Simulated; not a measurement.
# H2Si2Ga2Ca2, PBE with spin-orbit coupling: a self-consistent calculation at fixed positions

Program: an electronic-structure code (development build), plane waves with its own PAW datasets. The cell is strained, with displaced atoms. It was generated, and needn't be a real material.

## Input

Lengths are in Å, energies in eV and positions fractional. Keys for the starting density, mixing and convergence are left out.

```yaml
crystal:
  lattice:
    - [6.218342, 3.696912, 0.165612]
    - [-1.977227, 3.531409, -0.113975]
    - [0.162745, -0.059254, 4.562272]
  atoms:
    - { symbol: H, position: [0.329151, 0.000914, 0.915705] }
    - { symbol: H, position: [0.837038, 0.463996, 0.932881] }
    - { symbol: Si, position: [0.182452, 0.500686, 0.456282] }
    - { symbol: Si, position: [0.682206, 0.044026, 0.451594] }
    - { symbol: Ga, position: [0.339953, 0.987747, 0.56569] }
    - { symbol: Ga, position: [0.828612, 0.493876, 0.551838] }
    - { symbol: Ca, position: [0.993158, 0.011557, 0.982756] }
    - { symbol: Ca, position: [0.50591, 0.486642, 0.020848] }
kpoints:
  mp_grid: { grid: [3, 5, 4], shift: [0.5, 0.5, 0.0] }
magnetization:
  noncollinear: true
  spin_orbit: true
scf:
  occupations: { method: cold, width: 0.1168 }
hamiltonian:
  pseudopotentials: { kind: paw_fr }
  xc: pbe
basis:
  ecutwfc: 420
```

## Result

- Free energy: -12505.5844 eV per cell, -1563.1980 eV per atom (its zero depends on the PAW datasets)
- Energy extrapolated to zero smearing: -12505.5852 eV per cell
- Valence electrons: 56
- k-points at the start of the run: 31
- Spin: spinor wavefunctions, with every site's spin moment under 0.01 μB

Electrons near each atom are the smooth valence density's integral over a sphere (radii in Å: H 0.66, Si 1.40, Ga 1.40, Ca 1.40). The spheres may overlap, only waves up to 11 Å⁻¹ are summed, and the values aren't ionic charges.

| Atom | Electrons |
|---|---|
| H 1 | 0.70 |
| H 2 | 0.68 |
| Si 3 | 3.38 |
| Si 4 | 3.54 |
| Ga 5 | 12.43 |
| Ga 6 | 12.39 |
| Ca 7 | 8.48 |
| Ca 8 | 8.47 |

Long-wave Fourier components of the smooth valence density, as its integral over the cell times exp(-iG·r), in electrons:

| h k l | d, Å | Re | Im |
|---|---|---|---|
| 1 0 0 | 7.225 | -0.69 | 1.09 |
| 0 0 1 | 4.553 | -8.50 | 7.06 |
| 0 1 0 | 4.041 | -0.08 | -1.47 |
| 1 0 1 | 3.939 | 1.23 | 0.96 |
| 1 0 -1 | 3.771 | -0.20 | -1.00 |
| 2 0 0 | 3.613 | -0.10 | 16.2 |
| 1 1 0 | 3.570 | 2.11 | -15.7 |
| 1 -1 0 | 3.485 | -1.08 | -14.8 |
| 0 1 -1 | 3.113 | 0.56 | -3.25 |
| 0 1 1 | 2.938 | 0.12 | 1.05 |
| 2 0 1 | 2.899 | 12.8 | -15.0 |
| 1 -1 1 | 2.871 | 26.2 | 7.48 |
| 1 1 -1 | 2.847 | 11.2 | 15.1 |
| 1 1 1 | 2.772 | 24.3 | 8.83 |

This state isn't known to be the ground state.
